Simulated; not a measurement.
# Br6Cs2Lu, PBE with spin-orbit coupling: a self-consistent calculation at fixed positions

Program: an electronic-structure code (development build), plane waves with its own PAW datasets. The cell is a known structure type with other elements put in, at an estimated volume. It was generated, and needn't be a real material.

## Input

Lengths are in Å, energies in eV and positions fractional. Keys for the starting density, mixing and convergence are left out.

```yaml
crystal:
  lattice:
    - [0.0, 5.549295, 5.549295]
    - [5.549295, 0.0, 5.549295]
    - [5.549295, 5.549295, 0.0]
  atoms:
    - { symbol: Br, position: [0.75, 0.25, 0.25] }
    - { symbol: Br, position: [0.25, 0.75, 0.25] }
    - { symbol: Br, position: [0.25, 0.75, 0.75] }
    - { symbol: Br, position: [0.75, 0.25, 0.75] }
    - { symbol: Br, position: [0.25, 0.25, 0.75] }
    - { symbol: Br, position: [0.75, 0.75, 0.25] }
    - { symbol: Cs, position: [0.25, 0.25, 0.25] }
    - { symbol: Cs, position: [0.75, 0.75, 0.75] }
    - { symbol: Lu, position: [0.0, 0.0, 0.0] }
kpoints:
  mp_grid: { grid: [3, 3, 3], shift: [0.0, 0.0, 0.0] }
magnetization:
  noncollinear: true
  spin_orbit: true
scf:
  occupations: { method: cold, width: 0.1142 }
hamiltonian:
  pseudopotentials: { kind: paw_fr }
  xc: pbe
total_charge: -1
basis:
  ecutwfc: 420
```

## Result

- Free energy: -42812.7010 eV per cell, -4756.9668 eV per atom (its zero depends on the PAW datasets)
- Energy extrapolated to zero smearing: -42812.7010 eV per cell
- Valence electrons: 86
- k-points at the start of the run: 4
- Spin: spinor wavefunctions, with every site's spin moment under 0.01 μB

Electrons near each atom are the smooth valence density's integral over a sphere (radii in Å: Br 1.40, Cs 1.40, Lu 1.40). The spheres may overlap, only waves up to 11 Å⁻¹ are summed, and the values aren't ionic charges.

| Atom | Electrons |
|---|---|
| Br 1 | 6.12 |
| Br 2 | 6.12 |
| Br 3 | 6.12 |
| Br 4 | 6.12 |
| Br 5 | 6.12 |
| Br 6 | 6.12 |
| Cs 7 | 6.69 |
| Cs 8 | 6.69 |
| Lu 9 | 22.82 |

Long-wave Fourier components of the smooth valence density, as its integral over the cell times exp(-iG·r), in electrons:

| h k l | d, Å | Re | Im |
|---|---|---|---|
| 0 0 1 | 6.408 | 22.4 | 0.00 |
| 0 1 0 | 6.408 | 22.4 | 0.00 |
| 1 0 0 | 6.408 | 22.4 | 0.00 |
| 1 1 1 | 6.408 | 22.4 | 0.00 |
| 0 1 1 | 5.549 | 20.4 | 0.00 |
| 1 0 1 | 5.549 | 20.4 | 0.00 |
| 1 1 0 | 5.549 | 20.4 | 0.00 |
| 0 1 -1 | 3.924 | 20.0 | 0.00 |
| 1 0 -1 | 3.924 | 20.0 | 0.00 |
| 1 1 2 | 3.924 | 20.0 | 0.00 |
| 1 2 1 | 3.924 | 20.0 | 0.00 |
| 1 -1 0 | 3.924 | 20.0 | 0.00 |
| 2 1 1 | 3.924 | 20.0 | 0.00 |
| 0 1 2 | 3.346 | 18.1 | 0.00 |

This state isn't known to be the ground state.
